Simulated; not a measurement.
# Ag2Br2, PBE with spin-orbit coupling: a self-consistent calculation at fixed positions

Program: an electronic-structure code (development build), plane waves with its own PAW datasets. The cell is strained, with displaced atoms. It was generated, and needn't be a real material.

## Input

Lengths are in Å, energies in eV and positions fractional. Keys for the starting density, mixing and convergence are left out.

```yaml
crystal:
  lattice:
    - [-2.821476, -0.015134, 2.955205]
    - [2.818315, -0.023854, 2.952044]
    - [-0.00872, 5.835716, -0.038989]
  atoms:
    - { symbol: Ag, position: [0.012177, 0.997954, 0.004705] }
    - { symbol: Ag, position: [0.529612, 0.479333, 0.486916] }
    - { symbol: Br, position: [0.98991, 0.007592, 0.489694] }
    - { symbol: Br, position: [0.488249, 0.512818, 0.992145] }
kpoints:
  mp_grid: { grid: [5, 5, 3], shift: [0.0, 0.5, 0.0] }
magnetization:
  noncollinear: true
  spin_orbit: true
scf:
  occupations: { method: fermi_dirac, width: 0.0355 }
hamiltonian:
  pseudopotentials: { kind: paw_fr }
  xc: pbe
basis:
  ecutwfc: 420
```

## Result

- Free energy: -20754.0653 eV per cell, -5188.5163 eV per atom (its zero depends on the PAW datasets)
- Energy extrapolated to zero smearing: -20754.0653 eV per cell
- Valence electrons: 52
- k-points at the start of the run: 38
- Spin: spinor wavefunctions, with every site's spin moment under 0.01 μB

Electrons near each atom are the smooth valence density's integral over a sphere (radii in Å: Ag 1.40, Br 1.40). The spheres may overlap, only waves up to 11 Å⁻¹ are summed, and the values aren't ionic charges.

| Atom | Electrons |
|---|---|
| Ag 1 | 17.87 |
| Ag 2 | 17.88 |
| Br 3 | 6.09 |
| Br 4 | 6.08 |

Long-wave Fourier components of the smooth valence density, as its integral over the cell times exp(-iG·r), in electrons:

| h k l | d, Å | Re | Im |
|---|---|---|---|
| 0 0 1 | 5.835 | 0.06 | -1.96 |
| 1 0 0 | 4.081 | 0.22 | 1.59 |
| 0 1 0 | 4.077 | 0.13 | -1.61 |
| 0 1 -1 | 3.360 | 20.4 | 2.07 |
| 1 0 -1 | 3.356 | 19.9 | -4.34 |
| 1 0 1 | 3.334 | 20.2 | -3.71 |
| 0 1 1 | 3.324 | 20.0 | 2.68 |
| 1 1 0 | 2.953 | 30.5 | -1.48 |
| 0 0 2 | 2.918 | 30.0 | 1.90 |
| 1 -1 0 | 2.820 | 28.5 | -4.21 |
| 1 1 -1 | 2.649 | 0.10 | 1.19 |
| 1 1 1 | 2.621 | -0.04 | -1.44 |
| 1 -1 1 | 2.542 | 0.21 | 1.30 |
| 1 -1 -1 | 2.536 | 0.84 | 3.75 |

This state isn't known to be the ground state.
